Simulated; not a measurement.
# As2Mn2Yb, r2SCAN: a self-consistent calculation at fixed positions

Program: an electronic-structure code (development build), plane waves with its own PAW datasets. The cell is strained, with displaced atoms. It was generated, and needn't be a real material.

## Input

Lengths are in Å, energies in eV and positions fractional. Keys for the starting density, mixing and convergence are left out.

```yaml
crystal:
  lattice:
    - [2.082507, 3.605345, 0.146245]
    - [-2.103476, 3.617451, 0.121718]
    - [0.040418, 0.254944, 7.002239]
  atoms:
    - { symbol: As, position: [0.338645, 0.316505, 0.264473] }
    - { symbol: As, position: [0.687973, 0.701581, 0.763974] }
    - { symbol: Mn, position: [0.321069, 0.311003, 0.621941] }
    - { symbol: Mn, position: [0.655693, 0.645051, 0.379241] }
    - { symbol: Yb, position: [0.002381, 0.985237, 0.994128] }
kpoints:
  mp_grid: { grid: [5, 5, 3], shift: [0.5, 0.5, 0.0] }
magnetization:
  spin_polarized: false
scf:
  occupations: { method: fermi_dirac }
  lower_state_search: "off"
hamiltonian:
  pseudopotentials: { kind: paw }
  xc: r2scan
basis:
  ecutwfc: 500
```

## Result

- Free energy: -31342.5728 eV per cell, -6268.5146 eV per atom (its zero depends on the PAW datasets)
- Energy extrapolated to zero smearing: -31342.3992 eV per cell
- Valence electrons: 84
- k-points at the start of the run: 38
- Spin: not polarised

Electrons near each atom are the smooth valence density's integral over a sphere (radii in Å: As 1.40, Mn 1.40, Yb 1.40). The spheres may overlap, only waves up to 11 Å⁻¹ are summed, and the values aren't ionic charges.

| Atom | Electrons |
|---|---|
| As 1 | 14.24 |
| As 2 | 14.25 |
| Mn 3 | 14.31 |
| Mn 4 | 14.25 |
| Yb 5 | 22.00 |

Long-wave Fourier components of the smooth valence density, as its integral over the cell times exp(-iG·r), in electrons:

| h k l | d, Å | Re | Im |
|---|---|---|---|
| 0 0 1 | 6.988 | 1.82 | 0.90 |
| 0 1 0 | 3.630 | -1.25 | 0.57 |
| 1 0 0 | 3.610 | -3.51 | -0.23 |
| 1 1 0 | 3.604 | -8.27 | 1.09 |
| 0 0 2 | 3.494 | -2.98 | 5.26 |
| 1 1 1 | 3.304 | 27.7 | -2.70 |
| 1 0 1 | 3.270 | 19.4 | 5.11 |
| 0 1 1 | 3.257 | 18.1 | 7.96 |
| 0 1 -1 | 3.187 | 31.4 | 0.86 |
| 1 0 -1 | 3.147 | 30.1 | -1.16 |
| 1 1 -1 | 3.111 | 21.4 | 5.81 |
| 1 1 2 | 2.606 | 41.9 | 1.67 |
| 1 0 2 | 2.572 | 6.27 | -2.37 |
| 0 1 2 | 2.551 | 4.43 | -1.20 |

This state isn't known to be the ground state.
